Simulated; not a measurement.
# Tb2Se2O5Mn2, PBE: a self-consistent calculation at fixed positions

Program: an electronic-structure code (development build), plane waves with its own PAW datasets. The cell is a known structure type with other elements put in, then strained and with its atoms displaced. It was generated, and needn't be a real material.

## Input

Lengths are in Å, energies in eV and positions fractional. Keys for the starting density, mixing and convergence are left out.

```yaml
crystal:
  lattice:
    - [0.024466, 3.946122, 0.008865]
    - [3.798079, 0.024466, -0.006989]
    - [1.932372, 1.958528, -11.970535]
  atoms:
    - { symbol: Tb, position: [0.15812, 0.147134, 0.683841] }
    - { symbol: Tb, position: [0.858995, 0.830274, 0.33568] }
    - { symbol: Se, position: [0.728935, 0.729769, 0.57443] }
    - { symbol: Se, position: [0.293724, 0.297798, 0.395173] }
    - { symbol: O, position: [0.148086, 0.634736, 0.797656] }
    - { symbol: O, position: [0.616596, 0.096766, 0.798069] }
    - { symbol: O, position: [0.877939, 0.395322, 0.208952] }
    - { symbol: O, position: [0.375558, 0.906834, 0.196137] }
    - { symbol: Mn, position: [0.597263, 0.560795, 0.846898] }
    - { symbol: Mn, position: [0.423041, 0.426934, 0.153394] }
    - { symbol: O, position: [0.454405, 0.527266, 0.002506] }
kpoints:
  mp_grid: { grid: [5, 5, 2], shift: [0.5, 0.0, 0.5] }
magnetization:
  spin_polarized: false
scf:
  occupations: { method: fermi_dirac, width: 0.1431 }
  lower_state_search: "off"
hamiltonian:
  pseudopotentials: { kind: paw }
  xc: pbe
basis:
  ecutwfc: 420
```

## Result

- Free energy: -41456.5576 eV per cell, -3768.7780 eV per atom (its zero depends on the PAW datasets)
- Energy extrapolated to zero smearing: -41455.0857 eV per cell
- Valence electrons: 130
- k-points at the start of the run: 25
- Spin: not polarised

Electrons near each atom are the smooth valence density's integral over a sphere (radii in Å: Tb 1.40, Se 1.40, O 0.95, Mn 1.40). The spheres may overlap, only waves up to 11 Å⁻¹ are summed, and the values aren't ionic charges.

| Atom | Electrons |
|---|---|
| Tb 1 | 16.88 |
| Tb 2 | 16.90 |
| Se 3 | 15.04 |
| Se 4 | 15.12 |
| O 5 | 5.63 |
| O 6 | 5.63 |
| O 7 | 5.57 |
| O 8 | 5.59 |
| Mn 9 | 14.85 |
| Mn 10 | 14.97 |
| O 11 | 5.54 |

Long-wave Fourier components of the smooth valence density, as its integral over the cell times exp(-iG·r), in electrons:

| h k l | d, Å | Re | Im |
|---|---|---|---|
| 0 0 1 | 11.971 | -13.4 | -1.61 |
| 0 0 2 | 5.986 | -28.7 | 4.54 |
| 0 0 3 | 3.990 | -3.65 | -4.37 |
| 1 0 0 | 3.896 | -14.2 | -1.37 |
| 1 0 1 | 3.890 | -22.6 | -2.99 |
| 0 1 1 | 3.753 | -20.2 | 1.24 |
| 0 1 0 | 3.749 | -15.4 | 2.19 |
| 1 0 -1 | 3.543 | -16.3 | -3.95 |
| 1 0 2 | 3.531 | -15.3 | 6.20 |
| 0 1 2 | 3.434 | -13.6 | 3.76 |
| 0 1 -1 | 3.425 | -15.8 | -6.02 |
| 1 0 -2 | 3.052 | -1.03 | 3.96 |
| 1 0 3 | 3.038 | -0.62 | -7.37 |
| 0 0 4 | 2.993 | -24.9 | -3.61 |

This state isn't known to be the ground state.
